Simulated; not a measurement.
# Eu4Pd4Ge4, PBE: a self-consistent calculation at fixed positions

Program: an electronic-structure code (development build), plane waves with its own PAW datasets. The cell is disordered. It was generated, and needn't be a real material.

## Input

Lengths are in Å, energies in eV and positions fractional. Keys for the starting density, mixing and convergence are left out.

```yaml
crystal:
  lattice:
    - [7.147444, 1.166854, 0.171945]
    - [0.204826, 6.584142, -0.439685]
    - [0.496717, -0.618924, 5.746612]
  atoms:
    - { symbol: Eu, position: [0.310067, 0.982138, 0.660107] }
    - { symbol: Eu, position: [0.764132, 0.727299, 0.224667] }
    - { symbol: Eu, position: [0.7638, 0.23826, 0.001879] }
    - { symbol: Eu, position: [0.343852, 0.232392, 0.231152] }
    - { symbol: Pd, position: [0.087647, 0.420272, 0.929568] }
    - { symbol: Pd, position: [0.665418, 0.148546, 0.511046] }
    - { symbol: Pd, position: [0.69588, 0.843249, 0.760998] }
    - { symbol: Pd, position: [0.894274, 0.479147, 0.582298] }
    - { symbol: Ge, position: [0.42599, 0.382067, 0.808942] }
    - { symbol: Ge, position: [0.997897, 0.119628, 0.350581] }
    - { symbol: Ge, position: [0.208753, 0.584307, 0.605605] }
    - { symbol: Ge, position: [0.055225, 0.87643, 0.987882] }
kpoints:
  mp_grid: { grid: [3, 3, 3], shift: [0.0, 0.0, 0.0] }
magnetization:
  spin_polarized: false
scf:
  occupations: { method: fermi_dirac }
  lower_state_search: "off"
hamiltonian:
  pseudopotentials: { kind: paw }
  xc: pbe
basis:
  ecutwfc: 420
```

## Result

- Free energy: -80113.8234 eV per cell, -6676.1520 eV per atom (its zero depends on the PAW datasets)
- Energy extrapolated to zero smearing: -80112.2315 eV per cell
- Valence electrons: 196
- k-points at the start of the run: 14
- Spin: not polarised

Electrons near each atom are the smooth valence density's integral over a sphere (radii in Å: Eu 1.40, Pd 1.40, Ge 1.40). The spheres may overlap, only waves up to 11 Å⁻¹ are summed, and the values aren't ionic charges.

| Atom | Electrons |
|---|---|
| Eu 1 | 14.88 |
| Eu 2 | 14.82 |
| Eu 3 | 14.94 |
| Eu 4 | 14.91 |
| Pd 5 | 17.50 |
| Pd 6 | 17.51 |
| Pd 7 | 17.33 |
| Pd 8 | 17.43 |
| Ge 9 | 13.26 |
| Ge 10 | 13.23 |
| Ge 11 | 13.17 |
| Ge 12 | 13.10 |

Long-wave Fourier components of the smooth valence density, as its integral over the cell times exp(-iG·r), in electrons:

| h k l | d, Å | Re | Im |
|---|---|---|---|
| 1 0 0 | 7.055 | 18.9 | 12.4 |
| 0 1 0 | 6.363 | 1.46 | -24.4 |
| 0 0 1 | 5.671 | -3.90 | 25.6 |
| 1 1 0 | 5.309 | -23.4 | 20.0 |
| 1 0 1 | 4.723 | 18.0 | -12.8 |
| 0 1 -1 | 4.704 | 7.36 | 13.7 |
| 1 -1 0 | 4.299 | -5.64 | 0.98 |
| 1 0 -1 | 4.169 | 0.84 | 4.93 |
| 1 1 -1 | 4.005 | 12.0 | 12.4 |
| 0 1 1 | 3.881 | -16.1 | -12.2 |
| 1 -1 1 | 3.828 | 13.5 | -26.0 |
| 1 1 1 | 3.758 | -3.54 | 2.53 |
| 2 0 0 | 3.527 | -25.4 | -0.41 |
| 2 1 0 | 3.401 | 7.43 | -25.0 |

This state isn't known to be the ground state.
